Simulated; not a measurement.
# Sr2NBr, HSE06 with spin-orbit coupling: a self-consistent calculation at fixed positions

Program: an electronic-structure code (development build), plane waves with its own PAW datasets. The cell is strained, with displaced atoms. It was generated, and needn't be a real material.

## Input

Lengths are in Å, energies in eV and positions fractional. Keys for the starting density, mixing and convergence are left out.

```yaml
crystal:
  lattice:
    - [4.000379, -0.054344, -0.000764]
    - [-2.047253, 3.598821, 0.01672]
    - [0.029962, -2.346173, 7.377473]
  atoms:
    - { symbol: Sr, position: [0.17961, 0.465465, 0.676462] }
    - { symbol: Sr, position: [0.726961, 0.573559, 0.322047] }
    - { symbol: "N", position: [0.49188, 0.10214, 0.483266] }
    - { symbol: Br, position: [0.990238, 0.008726, 0.986523] }
kpoints:
  mp_grid: { grid: [3, 3, 1], shift: [0, 0, 0] }
magnetization:
  noncollinear: true
  spin_orbit: true
scf:
  occupations: { method: fermi_dirac }
hamiltonian:
  pseudopotentials: { kind: paw_fr }
  xc: hse06
basis:
  ecutwfc: 420
```

## Result

The hybrid ran on the mesh above. Its free energy and density were then corrected to a 5×5×3 mesh, by adding the change that a PBE run showed between the two meshes.

- Free energy: -10265.0122 eV per cell, -2566.2531 eV per atom (its zero depends on the PAW datasets)
- Valence electrons: 32
- k-points at the start of the run: 5
- Spin: spinor wavefunctions, with every site's spin moment under 0.01 μB

Electrons near each atom are the smooth valence density's integral over a sphere (radii in Å: Sr 1.40, N 1.02, Br 1.40). The spheres may overlap, only waves up to 11 Å⁻¹ are summed, and the values aren't ionic charges.

| Atom | Electrons |
|---|---|
| Sr 1 | 8.06 |
| Sr 2 | 8.11 |
| N 3 | 4.68 |
| Br 4 | 6.13 |

Long-wave Fourier components of the smooth valence density, as the integral over the cell of the density times exp(-iG·r), in electrons:

| h k l | d, Å | Re | Im |
|---|---|---|---|
| 0 0 1 | 7.388 | -6.37 | -0.05 |
| 0 0 2 | 3.694 | 1.07 | 1.51 |
| 0 1 -1 | 3.520 | 1.94 | 2.16 |
| 1 -1 0 | 3.489 | 2.42 | -1.39 |
| 1 0 0 | 3.411 | 1.04 | 0.48 |
| 0 1 0 | 3.408 | -3.20 | -1.34 |
| 1 -1 1 | 3.359 | -3.07 | -0.64 |
| 1 0 -1 | 3.290 | -2.17 | -3.10 |
| 0 1 -2 | 2.989 | 12.9 | -4.43 |
| 1 -1 -1 | 2.984 | 12.6 | 5.08 |
| 1 0 1 | 2.935 | 13.4 | 3.12 |
| 0 1 1 | 2.793 | 5.73 | 1.02 |
| 1 -1 2 | 2.755 | 5.33 | 0.47 |
| 1 0 -2 | 2.717 | 4.65 | 1.80 |

This state isn't known to be the ground state.
